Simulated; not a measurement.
# Ru3Cr3As3, r2SCAN: a self-consistent calculation at fixed positions

Program: an electronic-structure code (development build), plane waves with its own PAW datasets. The cell is a known structure type with other elements put in, then strained and with its atoms displaced. It was generated, and needn't be a real material.

## Input

Lengths are in Å, energies in eV and positions fractional. Keys for the starting density, mixing and convergence are left out.

```yaml
crystal:
  lattice:
    - [6.441315, -0.084986, -0.162238]
    - [-3.294258, 5.608866, 0.023732]
    - [-0.094486, -0.038592, 3.837193]
  atoms:
    - { symbol: Ru, position: [0.281953, 0.051821, 0.931031] }
    - { symbol: Ru, position: [0.754557, 0.731256, 0.014006] }
    - { symbol: Ru, position: [0.969104, 0.256284, 0.012772] }
    - { symbol: Cr, position: [0.576241, 0.972464, 0.454524] }
    - { symbol: Cr, position: [0.38978, 0.409935, 0.502018] }
    - { symbol: Cr, position: [0.003443, 0.606902, 0.520454] }
    - { symbol: As, position: [0.004722, 0.006736, 0.501179] }
    - { symbol: As, position: [0.339108, 0.66437, 0.969135] }
    - { symbol: As, position: [0.691396, 0.359679, 0.989364] }
kpoints:
  mp_grid: { grid: [3, 3, 5], shift: [0.5, 0.5, 0.0] }
magnetization:
  spin_polarized: false
scf:
  occupations: { method: fermi_dirac }
  lower_state_search: "off"
hamiltonian:
  pseudopotentials: { kind: paw }
  xc: r2scan
basis:
  ecutwfc: 500
```

## Result

- Free energy: -42410.5686 eV per cell, -4712.2854 eV per atom (its zero depends on the PAW datasets)
- Energy extrapolated to zero smearing: -42410.3556 eV per cell
- Valence electrons: 135
- k-points at the start of the run: 23
- Spin: not polarised

Electrons near each atom are the smooth valence density's integral over a sphere (radii in Å: Ru 1.40, Cr 1.40, As 1.40). The spheres may overlap, only waves up to 11 Å⁻¹ are summed, and the values aren't ionic charges.

| Atom | Electrons |
|---|---|
| Ru 1 | 15.37 |
| Ru 2 | 15.45 |
| Ru 3 | 15.41 |
| Cr 4 | 13.12 |
| Cr 5 | 13.21 |
| Cr 6 | 13.21 |
| As 7 | 14.71 |
| As 8 | 14.43 |
| As 9 | 14.95 |

Long-wave Fourier components of the smooth valence density, as its integral over the cell times exp(-iG·r), in electrons:

| h k l | d, Å | Re | Im |
|---|---|---|---|
| 1 -1 0 | 5.636 | 5.45 | -0.30 |
| 0 1 0 | 5.564 | 0.97 | -0.73 |
| 1 0 0 | 5.505 | 4.43 | 1.21 |
| 0 0 1 | 3.833 | 13.3 | 4.51 |
| 1 -2 0 | 3.252 | 10.1 | 0.50 |
| 1 0 -1 | 3.228 | -13.0 | 5.98 |
| 1 -1 -1 | 3.220 | -12.2 | -1.91 |
| 2 -1 0 | 3.217 | 8.05 | -4.09 |
| 0 1 -1 | 3.188 | -8.68 | -3.29 |
| 1 1 0 | 3.176 | 3.10 | -5.75 |
| 0 1 1 | 3.125 | -8.54 | -5.18 |
| 1 -1 1 | 3.122 | 0.16 | -1.95 |
| 1 0 1 | 3.070 | 2.41 | 7.06 |
| 2 -2 0 | 2.818 | 4.10 | -6.21 |

This state isn't known to be the ground state.
